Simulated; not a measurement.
# TiS, a composed functional: a self-consistent calculation at fixed positions

Program: an electronic-structure code (development build), plane waves with its own PAW datasets. The cell is a known structure type with other elements put in, at an estimated volume. It was generated, and needn't be a real material.

## Input

Lengths are in Å, energies in eV and positions fractional. Keys for the starting density, mixing and convergence are left out.

```yaml
crystal:
  lattice:
    - [0.0, 2.500891, 2.500891]
    - [2.500891, 0.0, 2.500891]
    - [2.500891, 2.500891, 0.0]
  atoms:
    - { symbol: Ti, position: [0.5, 0.5, 0.5] }
    - { symbol: S, position: [0.0, 0.0, 0.0] }
kpoints:
  mp_grid: { grid: [6, 6, 6], shift: [0.0, 0.0, 0.0] }
magnetization:
  spin_polarized: false
scf:
  occupations: { method: fermi_dirac }
  lower_state_search: "off"
hamiltonian:
  pseudopotentials: { kind: paw }
  xc:
    exchange: { pbe: { weight: 1.0, kappa: 0.718, mu: 0.2573 } }
    correlation: lyp
basis:
  ecutwfc: 420
```

## Result

- Free energy: -3421.6104 eV per cell, -1710.8052 eV per atom (its zero depends on the PAW datasets)
- Energy extrapolated to zero smearing: -3421.5645 eV per cell
- Valence electrons: 18
- k-points at the start of the run: 16
- Spin: not polarised

Electrons near each atom are the smooth valence density's integral over a sphere (radii in Å: Ti 1.40, S 1.32). The spheres may overlap, only waves up to 11 Å⁻¹ are summed, and the values aren't ionic charges.

| Atom | Electrons |
|---|---|
| Ti 1 | 11.03 |
| S 2 | 5.67 |

Long-wave Fourier components of the smooth valence density, as the integral over the cell of the density times exp(-iG·r), in electrons:

| h k l | d, Å | Re | Im |
|---|---|---|---|
| 0 0 1 | 2.888 | -4.60 | 0.00 |
| 0 1 0 | 2.888 | -4.60 | 0.00 |
| 1 0 0 | 2.888 | -4.60 | 0.00 |
| 1 1 1 | 2.888 | -4.60 | 0.00 |
| 0 1 1 | 2.501 | 8.08 | 0.00 |
| 1 0 1 | 2.501 | 8.08 | 0.00 |
| 1 1 0 | 2.501 | 8.08 | 0.00 |
| 1 2 1 | 1.768 | 4.48 | 0.00 |
| 2 1 1 | 1.768 | 4.48 | 0.00 |
| 0 1 -1 | 1.768 | 4.48 | 0.00 |
| 1 0 -1 | 1.768 | 4.48 | 0.00 |
| 1 1 2 | 1.768 | 4.48 | 0.00 |
| 1 -1 0 | 1.768 | 4.48 | 0.00 |
| 0 1 2 | 1.508 | -3.09 | 0.00 |

This state isn't known to be the ground state.
